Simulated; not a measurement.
# NaYbSe2, r2SCAN: a self-consistent calculation at fixed positions

Program: an electronic-structure code (development build), plane waves with its own PAW datasets. The cell is strained, with displaced atoms. It was generated, and needn't be a real material.

## Input

Lengths are in Å, energies in eV and positions fractional. Keys for the starting density, mixing and convergence are left out.

```yaml
crystal:
  lattice:
    - [1.92801, 3.57461, -0.088407]
    - [-2.054402, 3.647582, -0.003249]
    - [-0.103214, -2.497711, 6.552722]
  atoms:
    - { symbol: Na, position: [0.032061, 0.985704, 0.006884] }
    - { symbol: Yb, position: [0.468446, 0.547135, 0.504293] }
    - { symbol: Se, position: [0.223047, 0.261848, 0.73461] }
    - { symbol: Se, position: [0.768304, 0.790254, 0.272487] }
kpoints:
  mp_grid: { grid: [5, 5, 3], shift: [0.0, 0.0, 0.0] }
magnetization:
  spin_polarized: false
scf:
  occupations: { method: fermi_dirac }
  lower_state_search: standard
hamiltonian:
  pseudopotentials: { kind: paw }
  xc: r2scan
basis:
  ecutwfc: 500
```

## Result

- Free energy: -26257.3247 eV per cell, -6564.3312 eV per atom (its zero depends on the PAW datasets)
- Energy extrapolated to zero smearing: -26257.2404 eV per cell
- Valence electrons: 65
- k-points at the start of the run: 38
- Spin: not polarised

Electrons near each atom are the smooth valence density's integral over a sphere (radii in Å: Na 1.40, Yb 1.40, Se 1.40). The spheres may overlap, only waves up to 11 Å⁻¹ are summed, and the values aren't ionic charges.

| Atom | Electrons |
|---|---|
| Na 1 | 8.29 |
| Yb 2 | 22.08 |
| Se 3 | 15.18 |
| Se 4 | 15.21 |

Long-wave Fourier components of the smooth valence density, as the integral over the cell of the density times exp(-iG·r), in electrons:

| h k l | d, Å | Re | Im |
|---|---|---|---|
| 0 0 1 | 6.516 | -16.9 | 0.31 |
| 1 1 -1 | 3.566 | -13.5 | 1.09 |
| 0 1 0 | 3.498 | -7.85 | 5.48 |
| 1 1 0 | 3.355 | 1.58 | 0.64 |
| 1 0 0 | 3.350 | -6.88 | -4.73 |
| 0 1 -1 | 3.300 | 0.46 | -0.40 |
| 1 0 -1 | 3.290 | 0.42 | 1.62 |
| 0 0 2 | 3.258 | 1.60 | -0.52 |
| 1 1 -2 | 2.942 | 44.4 | -2.87 |
| 0 1 1 | 2.902 | 42.4 | -8.67 |
| 1 0 1 | 2.742 | 41.3 | 1.17 |
| 1 0 -2 | 2.647 | -6.46 | -4.39 |
| 1 1 1 | 2.616 | -1.92 | -0.18 |
| 0 1 -2 | 2.591 | -5.38 | 4.33 |

This state isn't known to be the ground state.
